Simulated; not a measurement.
# Fe4Zn4As6, a composed functional: a self-consistent calculation at fixed positions

Program: an electronic-structure code (development build), plane waves with its own PAW datasets. The cell is a known structure type with other elements put in, then strained and with its atoms displaced. It was generated, and needn't be a real material.

## Input

Lengths are in Å, energies in eV and positions fractional. Keys for the starting density, mixing and convergence are left out.

```yaml
crystal:
  lattice:
    - [0.002723, 3.927301, -0.003377]
    - [7.445359, -1.958487, 0.000988]
    - [-0.94712, 1.970605, -8.828065]
  atoms:
    - { symbol: Fe, position: [0.216165, 0.866581, 0.343149] }
    - { symbol: Fe, position: [0.729082, 0.148187, 0.684097] }
    - { symbol: Fe, position: [0.344316, 0.732491, 0.964263] }
    - { symbol: Fe, position: [0.525537, 0.227657, 0.054038] }
    - { symbol: Zn, position: [0.00806, 0.760991, 0.670284] }
    - { symbol: Zn, position: [0.922896, 0.207154, 0.290214] }
    - { symbol: Zn, position: [0.402805, 0.456962, 0.643365] }
    - { symbol: Zn, position: [0.636898, 0.530127, 0.334296] }
    - { symbol: As, position: [0.083813, 0.010342, 0.845224] }
    - { symbol: As, position: [0.932453, 0.97673, 0.124138] }
    - { symbol: As, position: [0.142297, 0.515274, 0.199424] }
    - { symbol: As, position: [0.827158, 0.487687, 0.808648] }
    - { symbol: As, position: [0.313092, 0.24815, 0.459748] }
    - { symbol: As, position: [0.671755, 0.748116, 0.552852] }
kpoints:
  mp_grid: { grid: [5, 3, 2], shift: [0.0, 0.0, 0.0] }
magnetization:
  spin_polarized: false
scf:
  occupations: { method: methfessel_paxton, width: 0.1655 }
  lower_state_search: "off"
hamiltonian:
  pseudopotentials: { kind: paw }
  xc: { exchange: r2scan, correlation: pbesol }
basis:
  ecutwfc: 500
```

## Result

- Free energy: -60487.6207 eV per cell, -4320.5443 eV per atom (its zero depends on the PAW datasets)
- Energy extrapolated to zero smearing: -60487.6227 eV per cell
- Valence electrons: 202
- k-points at the start of the run: 16
- Spin: not polarised

Electrons near each atom are the smooth valence density's integral over a sphere (radii in Å: Fe 1.40, Zn 1.40, As 1.40). The spheres may overlap, only waves up to 11 Å⁻¹ are summed, and the values aren't ionic charges.

| Atom | Electrons |
|---|---|
| Fe 1 | 15.03 |
| Fe 2 | 15.11 |
| Fe 3 | 14.95 |
| Fe 4 | 14.99 |
| Zn 5 | 12.42 |
| Zn 6 | 11.70 |
| Zn 7 | 11.74 |
| Zn 8 | 11.75 |
| As 9 | 14.13 |
| As 10 | 14.29 |
| As 11 | 14.39 |
| As 12 | 14.20 |
| As 13 | 14.47 |
| As 14 | 14.96 |

Long-wave Fourier components of the smooth valence density, as its integral over the cell times exp(-iG·r), in electrons:

| h k l | d, Å | Re | Im |
|---|---|---|---|
| 0 0 1 | 8.826 | -5.98 | 0.22 |
| 0 1 0 | 7.404 | 1.27 | 0.04 |
| 0 1 -1 | 5.997 | 17.3 | -0.86 |
| 0 1 1 | 5.396 | 2.84 | -1.78 |
| 0 0 2 | 4.413 | -15.9 | -6.22 |
| 0 1 -2 | 3.982 | 14.5 | 6.17 |
| 1 0 0 | 3.732 | 8.29 | -3.04 |
| 1 -1 1 | 3.732 | -14.3 | 1.88 |
| 0 2 0 | 3.702 | -8.26 | -7.21 |
| 1 0 1 | 3.693 | -11.5 | -9.43 |
| 1 -1 0 | 3.688 | 10.2 | -13.6 |
| 0 1 2 | 3.625 | 4.15 | 6.89 |
| 0 2 -1 | 3.552 | 10.7 | -4.91 |
| 0 2 1 | 3.291 | 25.7 | -8.28 |

This state isn't known to be the ground state.
